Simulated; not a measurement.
# KAuSn3, LDA with spin-orbit coupling: a self-consistent calculation at fixed positions

Program: an electronic-structure code (development build), plane waves with its own PAW datasets. The cell is a known structure type with other elements put in, at an estimated volume, with no exact symmetry. It was generated, and needn't be a real material.

## Input

Lengths are in Å, energies in eV and positions fractional. Keys for the starting density, mixing and convergence are left out.

```yaml
crystal:
  lattice:
    - [-0.04471624, 4.98530307, 0.04241949]
    - [4.80773809, -0.04471624, -0.00025756]
    - [2.38179738, 2.42313795, -5.48644174]
  atoms:
    - { symbol: K, position: [0.014826, 0.026305, 0.011199] }
    - { symbol: Au, position: [0.413144, 0.356869, 0.250192] }
    - { symbol: Sn, position: [0.601557, 0.610646, 0.810213] }
    - { symbol: Sn, position: [0.259147, 0.716883, 0.517358] }
    - { symbol: Sn, position: [0.769918, 0.184016, 0.531155] }
kpoints:
  mp_grid: { grid: [4, 4, 3], shift: [0.5, 0.5, 0.5] }
magnetization:
  noncollinear: true
  spin_orbit: true
scf:
  occupations: { method: fermi_dirac }
hamiltonian:
  pseudopotentials: { kind: paw_fr }
  xc: lda
basis:
  ecutwfc: 420
```

## Result

- Free energy: -32042.7952 eV per cell, -6408.5590 eV per atom (its zero depends on the PAW datasets)
- Energy extrapolated to zero smearing: -32042.7548 eV per cell
- Valence electrons: 70
- k-points at the start of the run: 24
- Spin: spinor wavefunctions, with every site's spin moment under 0.01 μB

Electrons near each atom are the smooth valence density's integral over a sphere (radii in Å: K 1.40, Au 1.40, Sn 1.40). The spheres may overlap, only waves up to 11 Å⁻¹ are summed, and the values aren't ionic charges.

| Atom | Electrons |
|---|---|
| K 1 | 7.86 |
| Au 2 | 17.97 |
| Sn 3 | 12.55 |
| Sn 4 | 12.28 |
| Sn 5 | 12.32 |

Long-wave Fourier components of the smooth valence density, as its integral over the cell times exp(-iG·r), in electrons:

| h k l | d, Å | Re | Im |
|---|---|---|---|
| 0 0 1 | 5.507 | -11.4 | -2.55 |
| 1 0 0 | 4.570 | -14.4 | -2.20 |
| 1 0 1 | 4.512 | -12.0 | 6.70 |
| 0 1 0 | 4.406 | -8.98 | -5.43 |
| 0 1 1 | 4.406 | -16.0 | 2.58 |
| 1 -1 0 | 3.492 | 10.4 | 3.52 |
| 1 1 1 | 3.429 | 9.03 | -5.95 |
| 1 0 -1 | 2.980 | 13.3 | -2.19 |
| 1 -1 -1 | 2.965 | 27.9 | 0.23 |
| 1 -1 1 | 2.933 | 16.8 | -11.4 |
| 1 0 2 | 2.932 | 17.7 | -3.81 |
| 1 1 0 | 2.926 | 23.5 | 5.77 |
| 0 1 -1 | 2.918 | 14.2 | -1.04 |
| 0 1 2 | 2.917 | 13.0 | -0.50 |

This state isn't known to be the ground state.
